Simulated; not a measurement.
# Ni4Y2, PBE with spin-orbit coupling: a self-consistent calculation at fixed positions

Program: an electronic-structure code (development build), plane waves with its own PAW datasets. The cell matches entry 1539267 of the Crystallography Open Database, at 0.999 times its volume per atom.

## Input

Lengths are in Å, energies in eV and positions fractional. Keys for the starting density, mixing and convergence are left out.

```yaml
crystal:
  lattice:
    - [0.0, 3.59515451, 3.59515451]
    - [3.59515451, 0.0, 3.59515451]
    - [3.59515451, 3.59515451, 0.0]
  atoms:
    - { symbol: Ni, position: [0.625, 0.625, 0.625], spin: 2, spin_axis: [0.70711, 0.70711, 0.0] }
    - { symbol: Ni, position: [0.125, 0.625, 0.625], spin: 2, spin_axis: [0.70711, 0.70711, 0.0] }
    - { symbol: Ni, position: [0.625, 0.625, 0.125], spin: 2, spin_axis: [0.70711, 0.70711, 0.0] }
    - { symbol: Ni, position: [0.625, 0.125, 0.625], spin: 2, spin_axis: [0.70711, 0.70711, 0.0] }
    - { symbol: "Y", position: [0.0, 0.0, 0.0] }
    - { symbol: "Y", position: [0.25, 0.25, 0.25] }
kpoints:
  mp_grid: { grid: [4, 4, 4], shift: [0.0, 0.0, 0.0] }
magnetization:
  noncollinear: true
  spin_orbit: true
scf:
  occupations: { method: cold, width: 0.0809 }
hamiltonian:
  pseudopotentials: { kind: paw_fr }
  xc: pbe
basis:
  ecutwfc: 420
```

## Result

- Free energy: -31061.4728 eV per cell, -5176.9121 eV per atom (its zero depends on the PAW datasets)
- Energy extrapolated to zero smearing: -31061.4734 eV per cell
- Valence electrons: 94
- k-points at the start of the run: 18
- Spin: spinor wavefunctions
- Total spin moment of the cell: about (0.1, 0.1, 0.0) μB

Electrons near each atom are the smooth valence density's integral over a sphere (radii in Å: Ni 1.38, Y 1.40). The spheres may overlap, only waves up to 11 Å⁻¹ are summed, and the values aren't ionic charges. The spin moments are the program's own, under a smooth weight round each atom that overlaps its neighbours', so an atom can show some of a neighbour's spin and they needn't add up to the total.

| Atom | Electrons | Spin moment (x, y, z), μB |
|---|---|---|
| Ni 1 | 17.75 | 0.03, 0.03, 0.00 |
| Ni 2 | 17.75 | 0.03, 0.03, 0.00 |
| Ni 3 | 17.75 | 0.03, 0.03, 0.00 |
| Ni 4 | 17.75 | 0.03, 0.03, 0.00 |
| Y 5 | 9.02 | -0.01, -0.01, 0.00 |
| Y 6 | 9.02 | -0.01, -0.01, 0.00 |

Long-wave Fourier components of the smooth valence density, as its integral over the cell times exp(-iG·r), in electrons:

| h k l | d, Å | Re | Im |
|---|---|---|---|
| 0 1 0 | 4.151 | -14.7 | 14.7 |
| 1 0 0 | 4.151 | -14.7 | 14.7 |
| 0 0 1 | 4.151 | -14.7 | 14.7 |
| 1 1 1 | 4.151 | -14.7 | -14.7 |
| 1 2 1 | 2.542 | 8.44 | 0.00 |
| 1 -1 0 | 2.542 | 8.44 | 0.00 |
| 2 1 1 | 2.542 | 8.44 | 0.00 |
| 0 1 -1 | 2.542 | 8.44 | 0.00 |
| 1 0 -1 | 2.542 | 8.44 | 0.00 |
| 1 1 2 | 2.542 | 8.44 | 0.00 |
| 0 2 1 | 2.168 | 19.1 | 19.1 |
| 1 1 -1 | 2.168 | 19.1 | -19.1 |
| 1 2 0 | 2.168 | 19.1 | 19.1 |
| 1 -1 1 | 2.168 | 19.1 | -19.1 |

This state isn't known to be the ground state.
